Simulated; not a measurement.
# Te4K4Na4, PBE: a self-consistent calculation at fixed positions

Program: an electronic-structure code (development build), plane waves with its own PAW datasets. The cell is strained, with displaced atoms. It was generated, and needn't be a real material.

## Input

Lengths are in Å, energies in eV and positions fractional. Keys for the starting density, mixing and convergence are left out.

```yaml
crystal:
  lattice:
    - [8.242518, -0.096576, -0.046281]
    - [-0.058188, 5.24643, -0.040019]
    - [-0.050322, -0.072219, 9.703379]
  atoms:
    - { symbol: Te, position: [0.300146, 0.253412, 0.894246] }
    - { symbol: Te, position: [0.20758, 0.830429, 0.381916] }
    - { symbol: Te, position: [0.753108, 0.166234, 0.571814] }
    - { symbol: Te, position: [0.759833, 0.778963, 0.102696] }
    - { symbol: K, position: [0.011936, 0.258114, 0.202745] }
    - { symbol: K, position: [0.467036, 0.755026, 0.630338] }
    - { symbol: K, position: [0.495351, 0.252647, 0.29623] }
    - { symbol: K, position: [0.010839, 0.732857, 0.861714] }
    - { symbol: Na, position: [0.189857, 0.203248, 0.535904] }
    - { symbol: Na, position: [0.371589, 0.73304, 0.087397] }
    - { symbol: Na, position: [0.639366, 0.265378, 0.905094] }
    - { symbol: Na, position: [0.836477, 0.75223, 0.392725] }
kpoints:
  mp_grid: { grid: [3, 4, 2], shift: [0.5, 0.5, 0.5] }
magnetization:
  spin_polarized: false
scf:
  occupations: { method: fermi_dirac }
  lower_state_search: "off"
hamiltonian:
  pseudopotentials: { kind: paw }
  xc: pbe
basis:
  ecutwfc: 420
```

## Result

- Free energy: -40026.6670 eV per cell, -3335.5556 eV per atom (its zero depends on the PAW datasets)
- Energy extrapolated to zero smearing: -40026.6669 eV per cell
- Valence electrons: 136
- k-points at the start of the run: 12
- Spin: not polarised

Electrons near each atom are the smooth valence density's integral over a sphere (radii in Å: Te 1.40, K 1.40, Na 1.40). The spheres may overlap, only waves up to 11 Å⁻¹ are summed, and the values aren't ionic charges.

| Atom | Electrons |
|---|---|
| Te 1 | 14.15 |
| Te 2 | 14.27 |
| Te 3 | 14.14 |
| Te 4 | 14.19 |
| K 5 | 7.85 |
| K 6 | 7.86 |
| K 7 | 7.84 |
| K 8 | 7.84 |
| Na 9 | 8.41 |
| Na 10 | 8.23 |
| Na 11 | 8.26 |
| Na 12 | 8.34 |

Long-wave Fourier components of the smooth valence density, as the integral over the cell of the density times exp(-iG·r), in electrons:

| h k l | d, Å | Re | Im |
|---|---|---|---|
| 0 0 1 | 9.702 | -1.68 | -10.0 |
| 1 0 0 | 8.241 | -3.12 | -1.94 |
| 1 0 -1 | 6.315 | -8.46 | 7.88 |
| 1 0 1 | 6.247 | -5.17 | -6.57 |
| 0 1 0 | 5.245 | 15.2 | 0.25 |
| 0 0 2 | 4.851 | 17.9 | 7.17 |
| 0 1 -1 | 4.644 | -32.4 | 5.17 |
| 0 1 1 | 4.585 | 6.51 | 0.19 |
| 1 -1 0 | 4.471 | 6.31 | -7.21 |
| 1 1 0 | 4.380 | -0.96 | 9.20 |
| 1 0 -2 | 4.201 | -25.2 | -4.14 |
| 1 0 2 | 4.160 | 21.7 | 9.38 |
| 2 0 0 | 4.120 | -29.5 | 5.60 |
| 1 -1 1 | 4.072 | 12.0 | -6.58 |

This state isn't known to be the ground state.
